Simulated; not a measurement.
# UP, r2SCAN: a self-consistent calculation at fixed positions

Program: an electronic-structure code (development build), plane waves with its own PAW datasets. The cell is a known structure type with other elements put in, at an estimated volume. It was generated, and needn't be a real material.

## Input

Lengths are in Å, energies in eV and positions fractional. Keys for the starting density, mixing and convergence are left out.

```yaml
crystal:
  lattice:
    - [0.0, 2.87631389, 2.87631389]
    - [2.87631389, 0.0, 2.87631389]
    - [2.87631389, 2.87631389, 0.0]
  atoms:
    - { symbol: U, position: [0.0, 0.0, 0.0], spin: -0.44 }
    - { symbol: P, position: [0.5, 0.5, 0.5], spin: 0.6 }
kpoints:
  mp_grid: { grid: [5, 5, 5], shift: [0.0, 0.0, 0.0] }
magnetization:
  spin_polarized: true
scf:
  occupations: { method: fermi_dirac, width: 0.0182 }
hamiltonian:
  pseudopotentials: { kind: paw }
  xc: r2scan
basis:
  ecutwfc: 500
```

## Result

- Free energy: -14860.8928 eV per cell, -7430.4464 eV per atom (its zero depends on the PAW datasets)
- Valence electrons: 19
- Spin: collinear
- Total spin moment of the cell: about -2.6 μB

Electrons near each atom are the smooth valence density's integral over a sphere (radii in Å: U 1.40, P 1.39). The spheres may overlap, only waves up to 11 Å⁻¹ are summed, and the values aren't ionic charges. The spin moments are the program's own, from other spheres that don't overlap.

| Atom | Electrons | Spin moment, μB |
|---|---|---|
| U 1 | 10.86 | -2.29 |
| P 2 | 4.75 | 0.09 |

Long-wave Fourier components of the smooth valence density, as the integral over the cell of the density times exp(-iG·r), in electrons:

| h k l | d, Å | Re | Im |
|---|---|---|---|
| 0 1 0 | 3.321 | 4.13 | 0.00 |
| 1 0 0 | 3.321 | 4.13 | 0.00 |
| 0 0 1 | 3.321 | 4.13 | 0.00 |
| 1 1 1 | 3.321 | 4.13 | 0.00 |
| 0 1 1 | 2.876 | 6.78 | 0.00 |
| 1 0 1 | 2.876 | 6.78 | 0.00 |
| 1 1 0 | 2.876 | 6.78 | 0.00 |
| 1 -1 0 | 2.034 | 2.54 | 0.00 |
| 0 1 -1 | 2.034 | 2.54 | 0.00 |
| 1 0 -1 | 2.034 | 2.54 | 0.00 |
| 1 2 1 | 2.034 | 2.54 | 0.00 |
| 2 1 1 | 2.034 | 2.54 | 0.00 |
| 1 1 2 | 2.034 | 2.54 | 0.00 |
| 0 2 1 | 1.734 | 1.22 | 0.00 |

This state isn't known to be the ground state. An open f shell has many self-consistent states, and a run often ends in a higher one.
